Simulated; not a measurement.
# O9C3Ca2Na2, RPBE: a self-consistent calculation at fixed positions

Program: an electronic-structure code (development build), plane waves with its own PAW datasets. The cell matches entry 7236867 of the Crystallography Open Database, at 0.979 times its volume per atom.

## Input

Lengths are in Å, energies in eV and positions fractional. Keys for the starting density, mixing and convergence are left out.

```yaml
crystal:
  lattice:
    - [-4.936681, 0.0, 0.0]
    - [0.0, -5.494688, 3.538236]
    - [0.0, 5.494688, 3.538236]
  atoms:
    - { symbol: O, position: [0.5, 0.879, 0.2752] }
    - { symbol: O, position: [0.5, 0.2752, 0.879] }
    - { symbol: O, position: [0.2747, 0.87226, 0.56374] }
    - { symbol: O, position: [0.7253, 0.56374, 0.87226] }
    - { symbol: O, position: [0.7253, 0.87226, 0.56374] }
    - { symbol: O, position: [0.2747, 0.56374, 0.87226] }
    - { symbol: C, position: [0.5, 0.8768, 0.4672] }
    - { symbol: C, position: [0.5, 0.4672, 0.8768] }
    - { symbol: O, position: [0.0, 0.0437, 0.0437] }
    - { symbol: O, position: [0.0, 0.2116, 0.4142] }
    - { symbol: O, position: [0.0, 0.4142, 0.2116] }
    - { symbol: C, position: [0.0, 0.2273, 0.2273] }
    - { symbol: Ca, position: [0.0, 0.21475, 0.78111] }
    - { symbol: Ca, position: [0.0, 0.78111, 0.21475] }
    - { symbol: Na, position: [0.5, 0.9293, 0.9293] }
    - { symbol: Na, position: [0.0, 0.6154, 0.6154] }
kpoints:
  mp_grid: { grid: [4, 3, 3], shift: [0.0, 0.0, 0.0] }
magnetization:
  spin_polarized: false
scf:
  occupations: { method: cold, width: 0.1375 }
  lower_state_search: "off"
hamiltonian:
  pseudopotentials: { kind: paw }
  xc: rpbe
basis:
  ecutwfc: 420
```

## Result

- Free energy: -12510.7287 eV per cell, -781.9205 eV per atom (its zero depends on the PAW datasets)
- Energy extrapolated to zero smearing: -12510.7287 eV per cell
- Valence electrons: 104
- k-points at the start of the run: 12
- Spin: not polarised

Electrons near each atom are the smooth valence density's integral over a sphere (radii in Å: O 0.95, C 1.06, Ca 1.40, Na 1.40). The spheres may overlap, only waves up to 11 Å⁻¹ are summed, and the values aren't ionic charges.

| Atom | Electrons |
|---|---|
| O 1 | 6.02 |
| O 2 | 6.02 |
| O 3 | 6.01 |
| O 4 | 6.01 |
| O 5 | 6.01 |
| O 6 | 6.01 |
| C 7 | 6.12 |
| C 8 | 6.12 |
| O 9 | 5.99 |
| O 10 | 6.01 |
| O 11 | 6.01 |
| C 12 | 6.10 |
| Ca 13 | 8.49 |
| Ca 14 | 8.49 |
| Na 15 | 8.31 |
| Na 16 | 8.49 |

Long-wave Fourier components of the smooth valence density, as its integral over the cell times exp(-iG·r), in electrons:

| h k l | d, Å | Re | Im |
|---|---|---|---|
| 0 0 1 | 5.950 | 6.86 | 8.26 |
| 0 1 0 | 5.950 | 6.86 | 8.26 |
| 0 1 -1 | 5.495 | -8.94 | 0.00 |
| 1 0 0 | 4.937 | 14.5 | 0.00 |
| 1 0 1 | 3.799 | -9.04 | -11.1 |
| 1 0 -1 | 3.799 | -9.04 | 11.1 |
| 1 1 0 | 3.799 | -9.04 | -11.1 |
| 1 -1 0 | 3.799 | -9.04 | 11.1 |
| 1 1 -1 | 3.672 | 11.6 | 0.00 |
| 1 -1 1 | 3.672 | 11.6 | 0.00 |
| 0 1 1 | 3.538 | -2.18 | -17.3 |
| 0 1 -2 | 3.253 | -1.74 | 10.3 |
| 0 2 -1 | 3.253 | -1.74 | -10.3 |
| 0 0 2 | 2.975 | -1.36 | 8.59 |

This state isn't known to be the ground state.
